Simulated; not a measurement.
# Au2ScNbF4, PBE: a self-consistent calculation at fixed positions

Program: an electronic-structure code (development build), plane waves with its own PAW datasets. The cell is a crystal's, with a point defect. It was generated, and needn't be a real material.

## Input

Lengths are in Å, energies in eV and positions fractional. Keys for the starting density, mixing and convergence are left out.

```yaml
crystal:
  lattice:
    - [1.60471, 2.778784, 8.0e-06]
    - [-1.603436, 2.778048, 0.000574]
    - [-0.002155, 0.00128, 12.232092]
  atoms:
    - { symbol: Au, position: [0.325724, 0.339866, 0.251929] }
    - { symbol: Au, position: [0.670206, 0.667258, 0.752041] }
    - { symbol: Sc, position: [0.00769, 0.001119, 0.995818] }
    - { symbol: Nb, position: [0.009527, 0.988307, 0.500432] }
    - { symbol: F, position: [0.334795, 0.320494, 0.082281] }
    - { symbol: F, position: [0.679982, 0.670649, 0.58134] }
    - { symbol: F, position: [0.349873, 0.318431, 0.422425] }
    - { symbol: F, position: [0.677114, 0.658002, 0.918617] }
kpoints:
  mp_grid: { grid: [6, 6, 2], shift: [0.0, 0.0, 0.0] }
magnetization:
  spin_polarized: false
scf:
  occupations: { method: fermi_dirac, width: 0.1181 }
  lower_state_search: "off"
hamiltonian:
  pseudopotentials: { kind: paw }
  xc: pbe
basis:
  ecutwfc: 420
```

## Result

- Free energy: -36215.7730 eV per cell, -4526.9716 eV per atom (its zero depends on the PAW datasets)
- Energy extrapolated to zero smearing: -36215.6174 eV per cell
- Valence electrons: 90
- k-points at the start of the run: 40
- Spin: not polarised

Electrons near each atom are the smooth valence density's integral over a sphere (radii in Å: Au 1.40, Sc 1.40, Nb 1.40, F 0.96). The spheres may overlap, only waves up to 11 Å⁻¹ are summed, and the values aren't ionic charges.

| Atom | Electrons |
|---|---|
| Au 1 | 17.87 |
| Au 2 | 17.90 |
| Sc 3 | 10.08 |
| Nb 4 | 11.76 |
| F 5 | 6.81 |
| F 6 | 6.87 |
| F 7 | 6.88 |
| F 8 | 6.85 |

Long-wave Fourier components of the smooth valence density, as its integral over the cell times exp(-iG·r), in electrons:

| h k l | d, Å | Re | Im |
|---|---|---|---|
| 0 0 1 | 12.232 | -1.98 | 0.42 |
| 0 0 2 | 6.116 | 0.19 | 1.06 |
| 0 0 3 | 4.077 | -1.59 | 0.71 |
| 0 0 4 | 3.058 | 28.1 | -0.33 |
| 1 0 0 | 2.779 | -8.17 | -0.13 |
| 1 1 0 | 2.778 | -10.1 | 0.03 |
| 0 1 0 | 2.778 | -8.72 | 0.17 |
| 1 0 -1 | 2.710 | 27.3 | -0.35 |
| 1 0 1 | 2.710 | -27.3 | 0.54 |
| 1 1 1 | 2.709 | 26.3 | -1.27 |
| 1 1 -1 | 2.709 | -26.7 | -0.96 |
| 0 1 1 | 2.709 | -27.4 | -0.26 |
| 0 1 -1 | 2.709 | 26.3 | -0.48 |
| 1 0 -2 | 2.530 | 15.5 | 0.02 |

This state isn't known to be the ground state.
